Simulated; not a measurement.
# Cu2Bi4S8Ca2, a composed functional: a self-consistent calculation at fixed positions

Program: an electronic-structure code (development build), plane waves with its own PAW datasets. The cell is a known structure type with other elements put in, then strained and with its atoms displaced. It was generated, and needn't be a real material.

## Input

Lengths are in Å, energies in eV and positions fractional. Keys for the starting density, mixing and convergence are left out.

```yaml
crystal:
  lattice:
    - [3.895902, -0.002865, -0.002226]
    - [1.952849, -6.665977, -0.003308]
    - [0.00788, -0.004546, -13.80102]
  atoms:
    - { symbol: Cu, position: [0.124113, 0.692183, 0.517144] }
    - { symbol: Cu, position: [0.916295, 0.306652, 0.016156] }
    - { symbol: Bi, position: [0.384858, 0.212997, 0.827621] }
    - { symbol: Bi, position: [0.633367, 0.768809, 0.31759] }
    - { symbol: S, position: [0.236759, 0.476856, 0.372411] }
    - { symbol: S, position: [0.745786, 0.487014, 0.875491] }
    - { symbol: S, position: [0.273893, 0.462944, 0.631077] }
    - { symbol: S, position: [0.74044, 0.519717, 0.139295] }
    - { symbol: Bi, position: [0.663535, 0.674794, 0.711001] }
    - { symbol: Bi, position: [0.35688, 0.315405, 0.201268] }
    - { symbol: S, position: [0.009522, 0.957004, 0.772607] }
    - { symbol: S, position: [0.999621, 0.014933, 0.278068] }
    - { symbol: Ca, position: [0.14911, 0.770226, 0.015585] }
    - { symbol: Ca, position: [0.864592, 0.221311, 0.495288] }
    - { symbol: S, position: [0.475981, 0.113598, 0.998102] }
    - { symbol: S, position: [0.589632, 0.869142, 0.495497] }
kpoints:
  mp_grid: { grid: [5, 3, 2], shift: [0.5, 0.0, 0.5] }
magnetization:
  spin_polarized: false
scf:
  occupations: { method: fermi_dirac }
  lower_state_search: "off"
hamiltonian:
  pseudopotentials: { kind: paw }
  xc: { exchange: { rpw86: 0.13, rpbe: 0.87 }, correlation: lyp }
basis:
  ecutwfc: 420
```

## Result

- Free energy: -73807.0316 eV per cell, -4612.9395 eV per atom (its zero depends on the PAW datasets)
- Energy extrapolated to zero smearing: -73806.9045 eV per cell
- Valence electrons: 166
- k-points at the start of the run: 15
- Spin: not polarised

Electrons near each atom are the smooth valence density's integral over a sphere (radii in Å: Cu 1.40, Bi 1.40, S 1.32, Ca 1.40). The spheres may overlap, only waves up to 11 Å⁻¹ are summed, and the values aren't ionic charges.

| Atom | Electrons |
|---|---|
| Cu 1 | 18.92 |
| Cu 2 | 18.88 |
| Bi 3 | 12.86 |
| Bi 4 | 12.83 |
| S 5 | 5.45 |
| S 6 | 5.49 |
| S 7 | 5.50 |
| S 8 | 5.59 |
| Bi 9 | 12.79 |
| Bi 10 | 12.88 |
| S 11 | 5.38 |
| S 12 | 5.41 |
| Ca 13 | 8.32 |
| Ca 14 | 8.31 |
| S 15 | 5.55 |
| S 16 | 5.57 |

Long-wave Fourier components of the smooth valence density, as its integral over the cell times exp(-iG·r), in electrons:

| h k l | d, Å | Re | Im |
|---|---|---|---|
| 0 0 1 | 13.801 | 1.27 | -1.60 |
| 0 0 2 | 6.901 | 13.2 | 2.10 |
| 0 1 0 | 6.665 | -19.2 | -0.50 |
| 0 1 1 | 6.003 | -2.65 | -38.3 |
| 0 1 -1 | 6.000 | 3.66 | -39.0 |
| 0 1 2 | 4.795 | -2.52 | 11.1 |
| 0 1 -2 | 4.792 | -5.98 | -15.4 |
| 0 0 3 | 4.600 | -1.75 | -1.63 |
| 0 1 3 | 3.787 | 1.60 | 8.57 |
| 0 1 -3 | 3.785 | -2.43 | 9.02 |
| 1 1 0 | 3.741 | -5.24 | 0.43 |
| 1 0 0 | 3.738 | 8.62 | -0.90 |
| 1 1 1 | 3.612 | -1.41 | -20.5 |
| 1 1 -1 | 3.610 | -4.55 | -20.8 |

This state isn't known to be the ground state.
